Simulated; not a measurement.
# Pt2Cu2O2S2, a composed functional: a self-consistent calculation at fixed positions

Program: an electronic-structure code (development build), plane waves with its own PAW datasets. The cell is a known structure type with other elements put in, at an estimated volume. It was generated, and needn't be a real material.

## Input

Lengths are in Å, energies in eV and positions fractional. Keys for the starting density, mixing and convergence are left out.

```yaml
crystal:
  lattice:
    - [3.59919367, 0.0, 0.0]
    - [0.0, 3.59919367, 0.0]
    - [0.0, 0.0, 7.73923952]
  atoms:
    - { symbol: Pt, position: [0.25, 0.25, 0.1444] }
    - { symbol: Pt, position: [0.75, 0.75, 0.8556] }
    - { symbol: Cu, position: [0.25, 0.75, 0.5] }
    - { symbol: Cu, position: [0.75, 0.25, 0.5] }
    - { symbol: O, position: [0.25, 0.75, 0.0] }
    - { symbol: O, position: [0.75, 0.25, 0.0] }
    - { symbol: S, position: [0.25, 0.25, 0.666] }
    - { symbol: S, position: [0.75, 0.75, 0.334] }
kpoints:
  mp_grid: { grid: [5, 5, 3], shift: [0.0, 0.0, 0.0] }
magnetization:
  spin_polarized: false
scf:
  occupations: { method: tetrahedron }
  lower_state_search: "off"
hamiltonian:
  pseudopotentials: { kind: paw }
  xc: { exchange: r2scan, correlation: pbesol }
basis:
  ecutwfc: 500
```

## Result

- Free energy: -41321.7274 eV per cell, -5165.2159 eV per atom (its zero depends on the PAW datasets)
- Valence electrons: 98
- k-points at the start of the run: 12
- Spin: not polarised

Electrons near each atom are the smooth valence density's integral over a sphere (radii in Å: Pt 1.40, Cu 1.40, O 0.95, S 1.32). The spheres may overlap, only waves up to 11 Å⁻¹ are summed, and the values aren't ionic charges.

| Atom | Electrons |
|---|---|
| Pt 1 | 16.93 |
| Pt 2 | 16.93 |
| Cu 3 | 19.33 |
| Cu 4 | 19.33 |
| O 5 | 5.63 |
| O 6 | 5.63 |
| S 7 | 5.70 |
| S 8 | 5.70 |

Long-wave Fourier components of the smooth valence density, as its integral over the cell times exp(-iG·r), in electrons:

| h k l | d, Å | Re | Im |
|---|---|---|---|
| 0 0 1 | 7.739 | -9.77 | 0.00 |
| 0 0 2 | 3.870 | 32.0 | 0.00 |
| 0 1 1 | 3.264 | -13.1 | 0.00 |
| 0 1 -1 | 3.264 | 13.1 | 0.00 |
| 1 0 1 | 3.264 | -13.1 | 0.00 |
| 1 0 -1 | 3.264 | 13.1 | 0.00 |
| 0 1 2 | 2.635 | -21.9 | 0.00 |
| 0 1 -2 | 2.635 | 21.9 | 0.00 |
| 1 0 2 | 2.635 | -21.9 | 0.00 |
| 1 0 -2 | 2.635 | 21.9 | 0.00 |
| 0 0 3 | 2.580 | -32.3 | 0.00 |
| 1 1 0 | 2.545 | 12.4 | 0.00 |
| 1 -1 0 | 2.545 | -12.4 | 0.00 |
| 1 1 1 | 2.418 | -27.6 | 0.00 |

This state isn't known to be the ground state.
